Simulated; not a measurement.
# Li2SnZn, PBE: a self-consistent calculation at fixed positions

Program: an electronic-structure code (development build), plane waves with its own PAW datasets. The cell is strained, with displaced atoms. It was generated, and needn't be a real material.

## Input

Lengths are in Å, energies in eV and positions fractional. Keys for the starting density, mixing and convergence are left out.

```yaml
crystal:
  lattice:
    - [0.018834, 3.403392, 3.389214]
    - [3.335988, 0.074139, 3.333908]
    - [3.322333, 3.334431, 0.087795]
  atoms:
    - { symbol: Li, position: [0.254763, 0.165065, 0.237267] }
    - { symbol: Li, position: [0.696179, 0.716594, 0.795716] }
    - { symbol: Sn, position: [0.958468, 0.059408, 0.029025] }
    - { symbol: Zn, position: [0.386839, 0.53252, 0.564138] }
kpoints:
  mp_grid: { grid: [5, 5, 5], shift: [0.0, 0.0, 0.5] }
magnetization:
  spin_polarized: false
scf:
  occupations: { method: cold, width: 0.0256 }
  lower_state_search: "off"
hamiltonian:
  pseudopotentials: { kind: paw }
  xc: pbe
basis:
  ecutwfc: 420
```

## Result

- Free energy: -9752.9685 eV per cell, -2438.2421 eV per atom (its zero depends on the PAW datasets)
- Energy extrapolated to zero smearing: -9752.9683 eV per cell
- Valence electrons: 32
- k-points at the start of the run: 63
- Spin: not polarised

Electrons near each atom are the smooth valence density's integral over a sphere (radii in Å: Li 1.40, Sn 1.40, Zn 1.40). The spheres may overlap, only waves up to 11 Å⁻¹ are summed, and the values aren't ionic charges.

| Atom | Electrons |
|---|---|
| Li 1 | 2.93 |
| Li 2 | 2.81 |
| Sn 3 | 12.26 |
| Zn 4 | 11.04 |

Long-wave Fourier components of the smooth valence density, as its integral over the cell times exp(-iG·r), in electrons:

| h k l | d, Å | Re | Im |
|---|---|---|---|
| 1 1 1 | 3.906 | -0.65 | -4.16 |
| 1 0 0 | 3.877 | 1.56 | -3.80 |
| 0 1 0 | 3.792 | 0.49 | -1.38 |
| 0 0 1 | 3.771 | 1.66 | 1.85 |
| 1 0 1 | 3.329 | 13.4 | 3.20 |
| 0 1 1 | 3.320 | 11.2 | -10.8 |
| 1 1 0 | 3.315 | 13.1 | 1.32 |
| 2 1 1 | 2.401 | 14.1 | 6.88 |
| 1 2 1 | 2.357 | 14.3 | -2.51 |
| 1 1 2 | 2.352 | 15.4 | -4.10 |
| 1 -1 0 | 2.349 | 12.4 | 8.80 |
| 1 0 -1 | 2.334 | 11.7 | 9.89 |
| 0 1 -1 | 2.300 | 15.8 | 1.66 |
| 2 1 2 | 2.033 | -0.34 | -3.49 |

This state isn't known to be the ground state.
